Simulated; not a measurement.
# OBa, BLYP: a self-consistent calculation at fixed positions

Program: an electronic-structure code (development build), plane waves with its own PAW datasets. The system is an isolated atom, molecule or cluster in a periodic box.

## Input

Lengths are in Å, energies in eV and positions fractional. Keys for the starting density, mixing and convergence are left out.

```yaml
crystal:
  lattice:
    - [11.788206, 0.0, 0.0]
    - [0.0, 14.674261, 0.0]
    - [0.0, 0.0, 10.202989]
  atoms:
    - { symbol: O, position: [0.540431, 0.327694, 0.228187] }
    - { symbol: Ba, position: [0.527114, 0.559759, 0.047557] }
kpoints:
  mp_grid: { grid: [1, 1, 1], shift: [0.0, 0.0, 0.0] }
magnetization:
  spin_polarized: false
scf:
  occupations: { method: methfessel_paxton, width: 0.0625 }
  lower_state_search: "off"
hamiltonian:
  pseudopotentials: { kind: paw }
  xc: blyp
basis:
  ecutwfc: 420
```

## Result

- Free energy: -6531.9752 eV per cell, -3265.9876 eV per atom (its zero depends on the PAW datasets)
- Energy extrapolated to zero smearing: -6531.9663 eV per cell
- Valence electrons: 16
- k-points at the start of the run: 1
- Spin: not polarised

Electrons near each atom are the smooth valence density's integral over a sphere (radii in Å: O 0.95, Ba 1.40). The spheres may overlap, only waves up to 11 Å⁻¹ are summed, and the values aren't ionic charges.

| Atom | Electrons |
|---|---|
| O 1 | 5.20 |
| Ba 2 | 7.19 |

Long-wave Fourier components of the smooth valence density, as its integral over the cell times exp(-iG·r), in electrons:

| h k l | d, Å | Re | Im |
|---|---|---|---|
| 0 1 0 | 14.674 | -11.3 | -2.46 |
| 1 0 0 | 11.788 | -14.7 | 3.07 |
| 0 0 1 | 10.203 | 8.86 | -8.77 |
| 1 1 0 | 9.190 | 11.2 | 0.38 |
| 1 -1 0 | 9.190 | 9.45 | -4.44 |
| 0 1 1 | 8.377 | -12.1 | 7.15 |
| 0 1 -1 | 8.377 | -2.81 | -3.02 |
| 1 0 1 | 7.715 | -6.19 | 9.63 |
| 1 0 -1 | 7.715 | -10.0 | -6.70 |
| 0 2 0 | 7.337 | 2.05 | -0.12 |
| 1 1 1 | 6.829 | 9.88 | -9.00 |
| 1 1 -1 | 6.829 | 3.26 | 2.86 |
| 1 -1 1 | 6.829 | 1.67 | -2.87 |
| 1 -1 -1 | 6.829 | 12.5 | 4.18 |

This state isn't known to be the ground state.
